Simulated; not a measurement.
# Sb4Zr4Pd4, PBEsol with spin-orbit coupling: a self-consistent calculation at fixed positions

Program: an electronic-structure code (development build), plane waves with its own PAW datasets. The cell is strained, with displaced atoms. It was generated, and needn't be a real material.

## Input

Lengths are in Å, energies in eV and positions fractional. Keys for the starting density, mixing and convergence are left out.

```yaml
crystal:
  lattice:
    - [6.740812, -0.098206, 0.010543]
    - [-0.061814, 4.434684, -0.032318]
    - [0.012177, -0.059301, 7.708373]
  atoms:
    - { symbol: Sb, position: [0.261659, 0.263854, 0.110506] }
    - { symbol: Sb, position: [0.191162, 0.722079, 0.610233] }
    - { symbol: Sb, position: [0.778005, 0.238431, 0.402432] }
    - { symbol: Sb, position: [0.762249, 0.711616, 0.907806] }
    - { symbol: Zr, position: [0.518141, 0.245865, 0.709691] }
    - { symbol: Zr, position: [0.993874, 0.688277, 0.184924] }
    - { symbol: Zr, position: [0.07875, 0.312761, 0.804607] }
    - { symbol: Zr, position: [0.479472, 0.684861, 0.323114] }
    - { symbol: Pd, position: [0.686642, 0.313777, 0.047342] }
    - { symbol: Pd, position: [0.861217, 0.756147, 0.587202] }
    - { symbol: Pd, position: [0.153704, 0.303009, 0.432155] }
    - { symbol: Pd, position: [0.343173, 0.780056, 0.933423] }
kpoints:
  mp_grid: { grid: [3, 4, 3], shift: [0.0, 0.5, 0.5] }
magnetization:
  noncollinear: true
  spin_orbit: true
scf:
  occupations: { method: fermi_dirac }
hamiltonian:
  pseudopotentials: { kind: paw_fr }
  xc: pbesol
basis:
  ecutwfc: 420
```

## Result

- Free energy: -69797.5156 eV per cell, -5816.4596 eV per atom (its zero depends on the PAW datasets)
- Energy extrapolated to zero smearing: -69797.4096 eV per cell
- Valence electrons: 180
- k-points at the start of the run: 18
- Spin: spinor wavefunctions, with every site's spin moment under 0.01 μB

Electrons near each atom are the smooth valence density's integral over a sphere (radii in Å: Sb 1.40, Zr 1.40, Pd 1.40). The spheres may overlap, only waves up to 11 Å⁻¹ are summed, and the values aren't ionic charges.

| Atom | Electrons |
|---|---|
| Sb 1 | 13.54 |
| Sb 2 | 13.94 |
| Sb 3 | 13.39 |
| Sb 4 | 13.84 |
| Zr 5 | 9.97 |
| Zr 6 | 10.18 |
| Zr 7 | 10.35 |
| Zr 8 | 9.98 |
| Pd 9 | 17.79 |
| Pd 10 | 17.76 |
| Pd 11 | 17.78 |
| Pd 12 | 17.49 |

Long-wave Fourier components of the smooth valence density, as its integral over the cell times exp(-iG·r), in electrons:

| h k l | d, Å | Re | Im |
|---|---|---|---|
| 0 0 1 | 7.708 | 2.47 | 4.36 |
| 1 0 0 | 6.739 | 10.6 | -3.44 |
| 1 0 1 | 5.080 | -22.0 | 3.04 |
| 1 0 -1 | 5.066 | -22.2 | 0.97 |
| 0 1 0 | 4.433 | -21.8 | 0.57 |
| 0 1 -1 | 3.868 | 18.2 | -4.45 |
| 0 0 2 | 3.854 | 25.4 | 1.09 |
| 0 1 1 | 3.818 | -22.3 | 5.81 |
| 1 -1 0 | 3.753 | -4.04 | -4.22 |
| 1 1 0 | 3.656 | -5.51 | 3.36 |
| 1 -1 1 | 3.393 | 2.55 | -13.1 |
| 2 0 0 | 3.369 | -32.8 | -1.95 |
| 1 -1 -1 | 3.355 | -13.5 | -9.61 |
| 1 0 2 | 3.349 | -0.36 | -1.87 |

This state isn't known to be the ground state.
